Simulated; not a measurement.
# Fe2O4H2, r2SCAN with spin-orbit coupling: a self-consistent calculation at fixed positions

Program: an electronic-structure code (development build), plane waves with its own PAW datasets. The cell is a crystal's, with a point defect. It was generated, and needn't be a real material.

## Input

Lengths are in Å, energies in eV and positions fractional. Keys for the starting density, mixing and convergence are left out.

```yaml
crystal:
  lattice:
    - [-3.894677, 0.046856, 0.066883]
    - [-0.052884, -0.024673, 3.088566]
    - [-0.101509, 6.230015, 1.494292]
  atoms:
    - { symbol: Fe, position: [0.757232, 0.19241, 0.613713], spin: 4, spin_axis: [-0.01584, 0.9723, 0.23321] }
    - { symbol: O, position: [0.22301, 0.82439, 0.382085] }
    - { symbol: O, position: [0.749419, 0.816908, 0.379875] }
    - { symbol: O, position: [0.245798, 0.19692, 0.618509] }
    - { symbol: Fe, position: [0.753045, 0.574485, 0.853669], spin: -4, spin_axis: [-0.01584, 0.9723, 0.23321] }
    - { symbol: O, position: [0.247599, 0.427778, 0.150166] }
    - { symbol: H, position: [0.008917, 0.020148, 0.991922] }
    - { symbol: H, position: [0.498566, 0.006216, 0.992351] }
kpoints:
  mp_grid: { grid: [5, 6, 3], shift: [0.0, 0.0, 0.0] }
magnetization:
  noncollinear: true
  spin_orbit: true
scf:
  occupations: { method: fermi_dirac }
hamiltonian:
  pseudopotentials: { kind: paw_fr }
  xc: r2scan
total_charge: 2
basis:
  ecutwfc: 500
```

## Result

- Free energy: -11271.8467 eV per cell, -1408.9808 eV per atom (its zero depends on the PAW datasets)
- Energy extrapolated to zero smearing: -11271.8002 eV per cell
- Valence electrons: 56
- k-points at the start of the run: 90
- Spin: spinor wavefunctions
- Total spin moment of the cell: about (0.0, 0.7, 0.2) μB

Electrons near each atom are the smooth valence density's integral over a sphere (radii in Å: Fe 1.40, O 0.95, H 0.66). The spheres may overlap, only waves up to 11 Å⁻¹ are summed, and the values aren't ionic charges. The spin moments are the program's own, under a smooth weight round each atom that overlaps its neighbours', so an atom can show some of a neighbour's spin and they needn't add up to the total.

| Atom | Electrons | Spin moment (x, y, z), μB |
|---|---|---|
| Fe 1 | 15.84 | -0.05, 2.88, 0.69 |
| O 2 | 4.98 | -0.02, 1.34, 0.32 |
| O 3 | 5.24 | 0.00, 0.04, 0.01 |
| O 4 | 5.41 | -0.02, 0.96, 0.23 |
| Fe 5 | 15.15 | 0.05, -3.10, -0.74 |
| O 6 | 5.05 | 0.02, -1.04, -0.25 |
| H 7 | 0.43 | 0.00, -0.11, -0.03 |
| H 8 | 0.44 | 0.00, -0.14, -0.03 |

Long-wave Fourier components of the smooth valence density, as its integral over the cell times exp(-iG·r), in electrons:

| h k l | d, Å | Re | Im |
|---|---|---|---|
| 0 0 1 | 6.240 | -9.35 | 12.8 |
| 1 0 0 | 3.892 | 1.78 | 15.7 |
| 1 0 1 | 3.339 | -18.3 | -0.99 |
| 1 0 -1 | 3.267 | 16.4 | -1.15 |
| 0 0 2 | 3.120 | -0.86 | -0.17 |
| 0 1 0 | 3.008 | -3.70 | -4.00 |
| 0 1 1 | 2.985 | -4.54 | 3.65 |
| 0 1 -1 | 2.499 | -20.3 | 9.70 |
| 1 0 2 | 2.464 | -7.02 | -0.57 |
| 0 1 2 | 2.459 | -19.7 | -8.62 |
| 1 1 1 | 2.415 | 0.38 | -3.54 |
| 1 1 0 | 2.413 | -0.30 | -3.25 |
| 1 0 -2 | 2.406 | 6.96 | -0.84 |
| 1 -1 0 | 2.349 | 0.68 | -3.20 |

This state isn't known to be the ground state.
